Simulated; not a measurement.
# OAg2, a composed functional: a self-consistent calculation at fixed positions

Program: an electronic-structure code (development build), plane waves with its own PAW datasets. The cell matches entry 1509684 of the Crystallography Open Database, at 1.045 times its volume per atom.

## Input

Lengths are in Å, energies in eV and positions fractional. Keys for the starting density, mixing and convergence are left out.

```yaml
crystal:
  lattice:
    - [3.1173942, 0.0, 0.0]
    - [-1.5586971, 2.69974253, 0.0]
    - [0.0, 0.0, 5.01401196]
  atoms:
    - { symbol: O, position: [0.0, 0.0, 0.0] }
    - { symbol: Ag, position: [0.3333, 0.6667, 0.25] }
    - { symbol: Ag, position: [0.6667, 0.3333, 0.75] }
kpoints:
  mp_grid: { grid: [7, 7, 4], shift: [0.0, 0.0, 0.0] }
magnetization:
  spin_polarized: false
scf:
  occupations: { method: gaussian, width: 0.2997 }
  lower_state_search: "off"
hamiltonian:
  pseudopotentials: { kind: paw }
  xc: { exchange: pbe, correlation: lyp }
basis:
  ecutwfc: 420
```

## Result

- Free energy: -15739.9495 eV per cell, -5246.6498 eV per atom (its zero depends on the PAW datasets)
- Energy extrapolated to zero smearing: -15739.9109 eV per cell
- Valence electrons: 44
- k-points at the start of the run: 60
- Spin: not polarised

Electrons near each atom are the smooth valence density's integral over a sphere (radii in Å: O 0.95, Ag 1.40). The spheres may overlap, only waves up to 11 Å⁻¹ are summed, and the values aren't ionic charges.

| Atom | Electrons |
|---|---|
| O 1 | 5.66 |
| Ag 2 | 18.13 |
| Ag 3 | 18.13 |

Long-wave Fourier components of the smooth valence density, as its integral over the cell times exp(-iG·r), in electrons:

| h k l | d, Å | Re | Im |
|---|---|---|---|
| 0 0 1 | 5.014 | 5.34 | 0.00 |
| 1 -1 0 | 2.700 | -7.52 | 0.00 |
| 0 1 0 | 2.700 | -7.51 | 0.00 |
| 1 0 0 | 2.700 | -7.51 | 0.00 |
| 0 0 2 | 2.507 | -17.9 | 0.00 |
| 1 -1 1 | 2.377 | 21.6 | 0.00 |
| 1 -1 -1 | 2.377 | -14.2 | 0.00 |
| 0 1 1 | 2.377 | 21.6 | 0.00 |
| 0 1 -1 | 2.377 | -14.2 | 0.00 |
| 1 0 1 | 2.377 | -14.2 | 0.00 |
| 1 0 -1 | 2.377 | 21.6 | 0.00 |
| 1 -1 2 | 1.837 | 10.1 | 0.00 |
| 1 -1 -2 | 1.837 | 10.1 | 0.00 |
| 0 1 2 | 1.837 | 10.1 | 0.00 |

This state isn't known to be the ground state.
